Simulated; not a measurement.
# Ba2Co2SnC, BLYP: a self-consistent calculation at fixed positions

Program: an electronic-structure code (development build), plane waves with its own PAW datasets. The cell is a known structure type with other elements put in, then strained and with its atoms displaced. It was generated, and needn't be a real material.

## Input

Lengths are in Å, energies in eV and positions fractional. Keys for the starting density, mixing and convergence are left out.

```yaml
crystal:
  lattice:
    - [-2.063256, 3.312029, 4.665241]
    - [4.254715, -0.042252, 0.08579]
    - [1.998799, 3.25818, -4.657363]
  atoms:
    - { symbol: Ba, position: [0.317318, 0.816787, 0.691981] }
    - { symbol: Ba, position: [0.693325, 0.183061, 0.32256] }
    - { symbol: Co, position: [0.78345, 0.489348, 0.795386] }
    - { symbol: Co, position: [0.212276, 0.507049, 0.206285] }
    - { symbol: Sn, position: [0.00495, 0.997021, 0.989965] }
    - { symbol: C, position: [0.504177, 0.51141, 0.503645] }
kpoints:
  mp_grid: { grid: [4, 5, 4], shift: [0.0, 0.5, 0.5] }
magnetization:
  spin_polarized: false
scf:
  occupations: { method: gaussian, width: 0.0298 }
  lower_state_search: "off"
hamiltonian:
  pseudopotentials: { kind: paw }
  xc: blyp
basis:
  ecutwfc: 420
```

## Result

- Free energy: -28497.6518 eV per cell, -4749.6086 eV per atom (its zero depends on the PAW datasets)
- Energy extrapolated to zero smearing: -28497.6514 eV per cell
- Valence electrons: 72
- k-points at the start of the run: 40
- Spin: not polarised

Electrons near each atom are the smooth valence density's integral over a sphere (radii in Å: Ba 1.40, Co 1.39, Sn 1.40, C 1.06). The spheres may overlap, only waves up to 11 Å⁻¹ are summed, and the values aren't ionic charges.

| Atom | Electrons |
|---|---|
| Ba 1 | 7.48 |
| Ba 2 | 7.47 |
| Co 3 | 16.97 |
| Co 4 | 16.87 |
| Sn 5 | 12.58 |
| C 6 | 3.73 |

Long-wave Fourier components of the smooth valence density, as its integral over the cell times exp(-iG·r), in electrons:

| h k l | d, Å | Re | Im |
|---|---|---|---|
| 1 0 0 | 5.393 | 9.70 | -0.01 |
| 0 0 1 | 5.377 | 11.1 | 1.02 |
| 1 0 -1 | 4.701 | 35.6 | -0.59 |
| 0 1 0 | 3.934 | -17.2 | 0.08 |
| 1 -1 -1 | 3.816 | -17.6 | -1.48 |
| 1 -1 0 | 3.602 | -4.56 | -0.05 |
| 0 1 1 | 3.537 | -3.00 | 0.87 |
| 1 0 1 | 3.285 | -3.67 | -0.68 |
| 0 1 -1 | 2.906 | 6.49 | -0.40 |
| 1 1 0 | 2.876 | 10.4 | -0.57 |
| 2 0 -1 | 2.832 | 15.2 | -0.89 |
| 1 0 -2 | 2.825 | 19.1 | -0.73 |
| 2 -1 -1 | 2.815 | 8.89 | -1.23 |
| 1 -1 -2 | 2.780 | 7.19 | -0.99 |

This state isn't known to be the ground state.
